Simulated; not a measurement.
# NaF6Li2O, LDA: a self-consistent calculation at fixed positions

Program: an electronic-structure code (development build), plane waves with its own PAW datasets. The cell is a crystal's, with a point defect. It was generated, and needn't be a real material.

## Input

Lengths are in Å, energies in eV and positions fractional. Keys for the starting density, mixing and convergence are left out.

```yaml
crystal:
  lattice:
    - [2.693474, 4.506959, 0.054639]
    - [-2.573766, 4.437846, 0.00592]
    - [0.045321, 0.032525, 4.800147]
  atoms:
    - { symbol: Na, position: [0.007956, 0.994539, 8.6e-05] }
    - { symbol: F, position: [0.329597, 0.657165, 0.249278] }
    - { symbol: F, position: [0.006467, 0.322532, 0.266681] }
    - { symbol: F, position: [0.664479, 0.011498, 0.257477] }
    - { symbol: F, position: [0.98749, 0.674298, 0.734975] }
    - { symbol: F, position: [0.673802, 0.319683, 0.744577] }
    - { symbol: F, position: [0.349878, 0.995157, 0.738462] }
    - { symbol: Li, position: [0.33913, 0.323242, 0.495247] }
    - { symbol: Li, position: [0.679185, 0.66415, 0.488197] }
    - { symbol: O, position: [0.617912, 0.61398, 0.000126] }
kpoints:
  mp_grid: { grid: [4, 4, 4], shift: [0.5, 0.0, 0.5] }
magnetization:
  spin_polarized: false
scf:
  occupations: { method: cold, width: 0.0102 }
  lower_state_search: "off"
hamiltonian:
  pseudopotentials: { kind: paw }
  xc: lda
basis:
  ecutwfc: 420
```

## Result

- Free energy: -7181.3890 eV per cell, -718.1389 eV per atom (its zero depends on the PAW datasets)
- Energy extrapolated to zero smearing: -7181.3890 eV per cell
- Valence electrons: 63
- k-points at the start of the run: 32
- Spin: not polarised

Electrons near each atom are the smooth valence density's integral over a sphere (radii in Å: Na 1.40, F 0.96, Li 1.40, O 0.95). The spheres may overlap, only waves up to 11 Å⁻¹ are summed, and the values aren't ionic charges.

| Atom | Electrons |
|---|---|
| Na 1 | 8.84 |
| F 2 | 6.48 |
| F 3 | 6.53 |
| F 4 | 6.54 |
| F 5 | 6.53 |
| F 6 | 6.47 |
| F 7 | 6.52 |
| Li 8 | 3.17 |
| Li 9 | 3.17 |
| O 10 | 4.98 |

Long-wave Fourier components of the smooth valence density, as its integral over the cell times exp(-iG·r), in electrons:

| h k l | d, Å | Re | Im |
|---|---|---|---|
| 0 0 1 | 4.799 | 6.08 | -0.27 |
| 1 0 0 | 4.590 | 1.68 | 3.75 |
| 0 1 0 | 4.486 | 2.69 | 2.65 |
| 1 1 0 | 4.471 | 5.42 | -3.92 |
| 1 0 1 | 3.356 | 3.97 | 2.09 |
| 1 1 1 | 3.293 | 10.4 | -4.99 |
| 0 1 -1 | 3.292 | 6.34 | 2.65 |
| 1 0 -1 | 3.280 | 5.89 | 2.51 |
| 0 1 1 | 3.262 | 4.49 | 4.02 |
| 1 1 -1 | 3.250 | 10.0 | -3.36 |
| 1 -1 0 | 2.633 | -1.82 | -0.40 |
| 2 1 0 | 2.624 | -2.45 | 2.21 |
| 1 2 0 | 2.565 | -3.07 | 2.66 |
| 0 0 2 | 2.400 | -15.0 | -0.17 |

This state isn't known to be the ground state.
